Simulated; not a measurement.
# In8CoCe2, r2SCAN +U: a self-consistent calculation at fixed positions

Program: an electronic-structure code (development build), plane waves with its own PAW datasets. The cell is strained, with displaced atoms. It was generated, and needn't be a real material.

## Input

Lengths are in Å, energies in eV and positions fractional. Keys for the starting density, mixing and convergence are left out.

```yaml
crystal:
  lattice:
    - [4.659248, -0.228919, -0.040376]
    - [-0.228919, 4.740174, 0.032192]
    - [-0.106604, 0.084995, 13.103526]
  atoms:
    - { symbol: In, position: [0.939679, 0.494359, 0.519417] }
    - { symbol: In, position: [0.438942, 0.974389, 0.511853] }
    - { symbol: In, position: [0.555883, 0.496915, 0.312842] }
    - { symbol: In, position: [0.525325, 0.51361, 0.709223] }
    - { symbol: Co, position: [0.019869, 0.047123, 0.980928] }
    - { symbol: Ce, position: [0.951553, 0.038341, 0.30588] }
    - { symbol: Ce, position: [0.03846, 0.047327, 0.701035] }
    - { symbol: In, position: [0.049372, 0.604415, 0.137162] }
    - { symbol: In, position: [0.446073, 0.000449, 0.132798] }
    - { symbol: In, position: [0.972496, 0.517894, 0.892407] }
    - { symbol: In, position: [0.448493, 0.984416, 0.87712] }
kpoints:
  mp_grid: { grid: [4, 4, 2], shift: [0.5, 0.5, 0.5] }
magnetization:
  spin_polarized: false
scf:
  occupations: { method: fermi_dirac, width: 0.0175 }
hamiltonian:
  pseudopotentials: { kind: paw }
  xc: r2scan
  hubbard:
    projectors: all-electron-ortho-atomic
    sites:
      - { species: Ce, l: f, u_eff: 4.3 }
      - { species: Co, l: d, u_eff: 3.67 }
basis:
  ecutwfc: 500
```

## Result

- Free energy: -63200.3408 eV per cell, -5745.4855 eV per atom (its zero depends on the PAW datasets)
- Energy extrapolated to zero smearing: -63200.3365 eV per cell
- Valence electrons: 145
- k-points at the start of the run: 16
- Spin: not polarised

Electrons near each atom are the smooth valence density's integral over a sphere (radii in Å: In 1.40, Co 1.39, Ce 1.40). The spheres may overlap, only waves up to 11 Å⁻¹ are summed, and the values aren't ionic charges.

| Atom | Electrons |
|---|---|
| In 1 | 11.41 |
| In 2 | 11.40 |
| In 3 | 11.51 |
| In 4 | 11.49 |
| Co 5 | 16.53 |
| Ce 6 | 9.33 |
| Ce 7 | 9.32 |
| In 8 | 11.52 |
| In 9 | 11.51 |
| In 10 | 11.48 |
| In 11 | 11.52 |

Eigenvalues of the Hubbard occupation matrices (for one spin):

- Co 5 3d: 0.66 0.80 0.81 0.90 0.91
- Ce 6 4f: 0.00 0.01 0.01 0.01 0.01 0.01 0.45
- Ce 7 4f: 0.00 0.01 0.01 0.01 0.01 0.01 0.44

Long-wave Fourier components of the smooth valence density, as its integral over the cell times exp(-iG·r), in electrons:

| h k l | d, Å | Re | Im |
|---|---|---|---|
| 0 0 1 | 13.101 | 11.7 | 2.96 |
| 0 0 2 | 6.551 | 4.68 | 2.41 |
| 0 1 0 | 4.723 | 11.2 | 1.63 |
| 1 0 0 | 4.642 | 10.7 | -4.28 |
| 0 1 1 | 4.460 | 19.8 | 1.20 |
| 0 1 -1 | 4.426 | 13.7 | 0.88 |
| 1 0 -1 | 4.398 | 14.8 | -9.61 |
| 0 0 3 | 4.367 | -3.91 | 11.7 |
| 1 0 1 | 4.354 | 18.6 | -7.82 |
| 0 1 2 | 3.853 | 21.4 | -0.49 |
| 1 0 -2 | 3.816 | 26.2 | -5.86 |
| 0 1 -2 | 3.809 | 11.2 | -2.26 |
| 1 0 2 | 3.760 | 11.7 | -3.14 |
| 1 -1 0 | 3.484 | -8.60 | -13.0 |

This state isn't known to be the ground state.
